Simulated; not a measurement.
# Cr2F8Sr2, PBE: a self-consistent calculation at fixed positions

Program: an electronic-structure code (development build), plane waves with its own PAW datasets. The cell is strained, with displaced atoms. It was generated, and needn't be a real material.

## Input

Lengths are in Å, energies in eV and positions fractional. Keys for the starting density, mixing and convergence are left out.

```yaml
crystal:
  lattice:
    - [0.020403, 5.782875, 0.01243]
    - [5.790001, 0.020403, 0.032598]
    - [2.873828, 2.889676, -5.48564]
  atoms:
    - { symbol: Cr, position: [0.492505, 0.008097, 0.000592] }
    - { symbol: Cr, position: [0.003284, 0.50237, 0.994659] }
    - { symbol: F, position: [0.806356, 0.306989, 0.749063] }
    - { symbol: F, position: [0.293965, 0.443709, 0.751023] }
    - { symbol: F, position: [0.442006, 0.948403, 0.756798] }
    - { symbol: F, position: [0.943347, 0.796057, 0.749124] }
    - { symbol: F, position: [0.693397, 0.554978, 0.24462] }
    - { symbol: F, position: [0.19078, 0.697348, 0.247417] }
    - { symbol: F, position: [0.056608, 0.1983, 0.244705] }
    - { symbol: F, position: [0.566219, 0.066137, 0.240241] }
    - { symbol: Sr, position: [0.251069, 0.250155, 0.498349] }
    - { symbol: Sr, position: [0.751843, 0.75403, 0.502955] }
kpoints:
  mp_grid: { grid: [4, 4, 3], shift: [0.5, 0.5, 0.0] }
magnetization:
  spin_polarized: false
scf:
  occupations: { method: fermi_dirac }
  lower_state_search: "off"
hamiltonian:
  pseudopotentials: { kind: paw }
  xc: pbe
basis:
  ecutwfc: 420
```

## Result

- Free energy: -20320.0794 eV per cell, -1693.3400 eV per atom (its zero depends on the PAW datasets)
- Energy extrapolated to zero smearing: -20319.6009 eV per cell
- Valence electrons: 104
- k-points at the start of the run: 24
- Spin: not polarised

Electrons near each atom are the smooth valence density's integral over a sphere (radii in Å: Cr 1.40, F 0.96, Sr 1.40). The spheres may overlap, only waves up to 11 Å⁻¹ are summed, and the values aren't ionic charges.

| Atom | Electrons |
|---|---|
| Cr 1 | 13.27 |
| Cr 2 | 13.36 |
| F 3 | 6.70 |
| F 4 | 6.72 |
| F 5 | 6.71 |
| F 6 | 6.72 |
| F 7 | 6.70 |
| F 8 | 6.70 |
| F 9 | 6.71 |
| F 10 | 6.71 |
| Sr 11 | 8.01 |
| Sr 12 | 8.01 |

Long-wave Fourier components of the smooth valence density, as its integral over the cell times exp(-iG·r), in electrons:

| h k l | d, Å | Re | Im |
|---|---|---|---|
| 0 0 1 | 5.508 | 10.3 | 0.41 |
| 0 1 0 | 5.149 | -0.42 | -0.90 |
| 1 0 0 | 5.129 | 0.80 | -0.59 |
| 1 0 1 | 5.111 | -0.17 | -0.09 |
| 0 1 1 | 5.101 | -0.35 | -1.11 |
| 1 1 1 | 4.106 | -18.0 | -1.86 |
| 1 -1 0 | 4.077 | -18.8 | -1.35 |
| 1 1 0 | 3.309 | -30.6 | 1.15 |
| 1 -1 1 | 3.285 | -30.3 | -1.64 |
| 1 1 2 | 3.275 | -29.3 | -0.51 |
| 1 -1 -1 | 3.269 | -30.2 | -0.15 |
| 0 1 -1 | 3.117 | 0.72 | 0.05 |
| 1 0 -1 | 3.106 | -0.85 | -1.23 |
| 1 0 2 | 3.094 | 0.27 | -0.31 |

This state isn't known to be the ground state.
